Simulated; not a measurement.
# Fe2Ni4S8, r2SCAN: a self-consistent calculation at fixed positions

Program: an electronic-structure code (development build), plane waves with its own PAW datasets. The cell is strained, with displaced atoms. It was generated, and needn't be a real material.

## Input

Lengths are in Å, energies in eV and positions fractional. Keys for the starting density, mixing and convergence are left out.

```yaml
crystal:
  lattice:
    - [0.010284, 4.689469, 4.682276]
    - [4.690722, -0.002951, 4.695511]
    - [4.695555, 4.707537, -0.007784]
  atoms:
    - { symbol: Fe, position: [0.124884, 0.13327, 0.121259] }
    - { symbol: Fe, position: [0.867649, 0.892674, 0.855113] }
    - { symbol: Ni, position: [0.486874, 0.521372, 0.513645] }
    - { symbol: Ni, position: [0.018056, 0.495173, 0.515718] }
    - { symbol: Ni, position: [0.483242, 0.491254, 0.032254] }
    - { symbol: Ni, position: [0.547708, 0.991964, 0.483274] }
    - { symbol: S, position: [0.245787, 0.211902, 0.293843] }
    - { symbol: S, position: [0.278279, 0.707594, 0.783857] }
    - { symbol: S, position: [0.209516, 0.257491, 0.709492] }
    - { symbol: S, position: [0.737765, 0.285269, 0.761178] }
    - { symbol: S, position: [0.711321, 0.233005, 0.305622] }
    - { symbol: S, position: [0.740916, 0.739878, 0.732599] }
    - { symbol: S, position: [0.276643, 0.722301, 0.225063] }
    - { symbol: S, position: [0.76457, 0.712648, 0.27885] }
kpoints:
  mp_grid: { grid: [4, 4, 4], shift: [0.0, 0.5, 0.0] }
magnetization:
  spin_polarized: false
scf:
  occupations: { method: fermi_dirac }
  lower_state_search: "off"
hamiltonian:
  pseudopotentials: { kind: paw }
  xc: r2scan
basis:
  ecutwfc: 500
```

## Result

- Free energy: -39600.9078 eV per cell, -2828.6363 eV per atom (its zero depends on the PAW datasets)
- Energy extrapolated to zero smearing: -39600.7559 eV per cell
- Valence electrons: 152
- k-points at the start of the run: 32
- Spin: not polarised

Electrons near each atom are the smooth valence density's integral over a sphere (radii in Å: Fe 1.40, Ni 1.38, S 1.32). The spheres may overlap, only waves up to 11 Å⁻¹ are summed, and the values aren't ionic charges.

| Atom | Electrons |
|---|---|
| Fe 1 | 16.13 |
| Fe 2 | 16.01 |
| Ni 3 | 18.01 |
| Ni 4 | 18.75 |
| Ni 5 | 18.44 |
| Ni 6 | 18.53 |
| S 7 | 5.56 |
| S 8 | 5.56 |
| S 9 | 5.94 |
| S 10 | 5.54 |
| S 11 | 5.78 |
| S 12 | 5.67 |
| S 13 | 5.68 |
| S 14 | 5.46 |

Long-wave Fourier components of the smooth valence density, as its integral over the cell times exp(-iG·r), in electrons:

| h k l | d, Å | Re | Im |
|---|---|---|---|
| 0 0 1 | 5.431 | -17.0 | -0.31 |
| 0 1 0 | 5.424 | -14.8 | -0.15 |
| 1 1 1 | 5.420 | 16.9 | -3.56 |
| 1 0 0 | 5.404 | -13.8 | 0.47 |
| 1 0 1 | 4.700 | -2.70 | 0.79 |
| 1 1 0 | 4.693 | 0.51 | 5.09 |
| 0 1 1 | 4.688 | -0.94 | -3.20 |
| 0 1 -1 | 3.328 | 23.5 | -1.24 |
| 1 1 2 | 3.325 | -24.5 | -0.82 |
| 1 2 1 | 3.318 | -24.7 | -2.87 |
| 1 0 -1 | 3.315 | 23.5 | -10.4 |
| 1 -1 0 | 3.314 | 24.8 | 13.5 |
| 2 1 1 | 3.313 | -22.7 | -1.08 |
| 1 0 2 | 2.839 | -44.7 | -1.53 |

This state isn't known to be the ground state.
